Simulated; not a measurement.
# Zr2Se2Ge2, PBE: a self-consistent calculation at fixed positions

Program: an electronic-structure code (development build), plane waves with its own PAW datasets. The cell is strained, with displaced atoms. It was generated, and needn't be a real material.

## Input

Lengths are in Å, energies in eV and positions fractional. Keys for the starting density, mixing and convergence are left out.

```yaml
crystal:
  lattice:
    - [3.767095, -0.011278, 0.029114]
    - [-0.011278, 3.734293, -0.024376]
    - [0.064976, -0.054401, 7.986746]
  atoms:
    - { symbol: Zr, position: [0.98324, 0.505443, 0.258056] }
    - { symbol: Zr, position: [0.459497, 0.982612, 0.771128] }
    - { symbol: Se, position: [0.022016, 0.536232, 0.624274] }
    - { symbol: Se, position: [0.546616, 0.958271, 0.376589] }
    - { symbol: Ge, position: [0.992947, 0.957715, 0.995122] }
    - { symbol: Ge, position: [0.523779, 0.557526, 0.976982] }
kpoints:
  mp_grid: { grid: [5, 5, 3], shift: [0.5, 0.0, 0.5] }
magnetization:
  spin_polarized: false
scf:
  occupations: { method: gaussian, width: 0.1496 }
  lower_state_search: "off"
hamiltonian:
  pseudopotentials: { kind: paw }
  xc: pbe
basis:
  ecutwfc: 420
```

## Result

- Free energy: -27899.3249 eV per cell, -4649.8875 eV per atom (its zero depends on the PAW datasets)
- Energy extrapolated to zero smearing: -27899.3216 eV per cell
- Valence electrons: 84
- k-points at the start of the run: 38
- Spin: not polarised

Electrons near each atom are the smooth valence density's integral over a sphere (radii in Å: Zr 1.40, Se 1.40, Ge 1.40). The spheres may overlap, only waves up to 11 Å⁻¹ are summed, and the values aren't ionic charges.

| Atom | Electrons |
|---|---|
| Zr 1 | 10.05 |
| Zr 2 | 10.39 |
| Se 3 | 15.12 |
| Se 4 | 15.16 |
| Ge 5 | 13.48 |
| Ge 6 | 13.54 |

Long-wave Fourier components of the smooth valence density, as its integral over the cell times exp(-iG·r), in electrons:

| h k l | d, Å | Re | Im |
|---|---|---|---|
| 0 0 1 | 7.986 | 5.63 | 2.30 |
| 0 0 2 | 3.993 | 6.92 | 6.67 |
| 1 0 0 | 3.767 | 0.66 | 2.87 |
| 0 1 0 | 3.734 | 0.24 | 13.8 |
| 1 0 1 | 3.428 | 4.52 | 2.09 |
| 0 1 -1 | 3.400 | 2.55 | 6.09 |
| 1 0 -1 | 3.386 | -6.99 | -1.30 |
| 0 1 1 | 3.365 | 0.82 | -1.37 |
| 1 0 2 | 2.762 | -4.45 | -20.5 |
| 0 1 -2 | 2.745 | 2.54 | -14.1 |
| 1 0 -2 | 2.719 | 4.56 | 25.2 |
| 0 1 2 | 2.709 | -0.75 | 23.5 |
| 0 0 3 | 2.662 | 29.5 | 4.88 |
| 1 -1 0 | 2.660 | -10.9 | 2.83 |

This state isn't known to be the ground state.
